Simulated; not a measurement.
# Hg2Cl2, r2SCAN: a self-consistent calculation at fixed positions

Program: an electronic-structure code (development build), plane waves with its own PAW datasets. The cell is a slab in vacuum. It was generated, and needn't be a real material.

## Input

Lengths are in Å, energies in eV and positions fractional. Keys for the starting density, mixing and convergence are left out.

```yaml
crystal:
  lattice:
    - [4.617342, 0.0, 0.0]
    - [2.289988, 6.066522, 0.0]
    - [0.0, 0.0, 16.372124]
  atoms:
    - { symbol: Hg, position: [0.055861, 0.857135, 0.090007] }
    - { symbol: Hg, position: [0.879475, 0.267128, 0.037271] }
    - { symbol: Cl, position: [0.258048, 0.498361, 0.14837] }
    - { symbol: Cl, position: [0.52223, 0.927815, 0.235725] }
kpoints:
  mp_grid: { grid: [4, 3, 1], shift: [0.0, 0.0, 0.0] }
magnetization:
  spin_polarized: false
scf:
  occupations: { method: fermi_dirac, width: 0.0204 }
  lower_state_search: "off"
hamiltonian:
  pseudopotentials: { kind: paw }
  xc: r2scan
basis:
  ecutwfc: 500
```

## Result

- Free energy: -29822.6089 eV per cell, -7455.6522 eV per atom (its zero depends on the PAW datasets)
- Energy extrapolated to zero smearing: -29822.6089 eV per cell
- Valence electrons: 54
- k-points at the start of the run: 7
- Spin: not polarised

Electrons near each atom are the smooth valence density's integral over a sphere (radii in Å: Hg 1.40, Cl 1.28). The spheres may overlap, only waves up to 11 Å⁻¹ are summed, and the values aren't ionic charges.

| Atom | Electrons |
|---|---|
| Hg 1 | 18.47 |
| Hg 2 | 18.46 |
| Cl 3 | 6.12 |
| Cl 4 | 6.03 |

Long-wave Fourier components of the smooth valence density, as the integral over the cell of the density times exp(-iG·r), in electrons:

| h k l | d, Å | Re | Im |
|---|---|---|---|
| 0 0 1 | 16.372 | 40.1 | -27.6 |
| 0 0 2 | 8.186 | 16.0 | -32.4 |
| 0 1 0 | 6.066 | 8.60 | -1.23 |
| 0 1 1 | 5.689 | 10.1 | -11.1 |
| 0 1 -1 | 5.689 | -1.39 | 0.76 |
| 0 0 3 | 5.457 | 4.00 | -24.2 |
| 0 1 2 | 4.874 | 4.14 | -15.7 |
| 0 1 -2 | 4.874 | -5.02 | -7.36 |
| 1 0 0 | 4.320 | 20.7 | 1.07 |
| 1 1 0 | 4.311 | 18.2 | -0.91 |
| 1 0 1 | 4.177 | 18.9 | -2.26 |
| 1 0 -1 | 4.177 | 26.1 | 8.14 |
| 1 1 1 | 4.169 | 23.6 | -6.98 |
| 1 1 -1 | 4.169 | 16.1 | 2.23 |

This state isn't known to be the ground state.
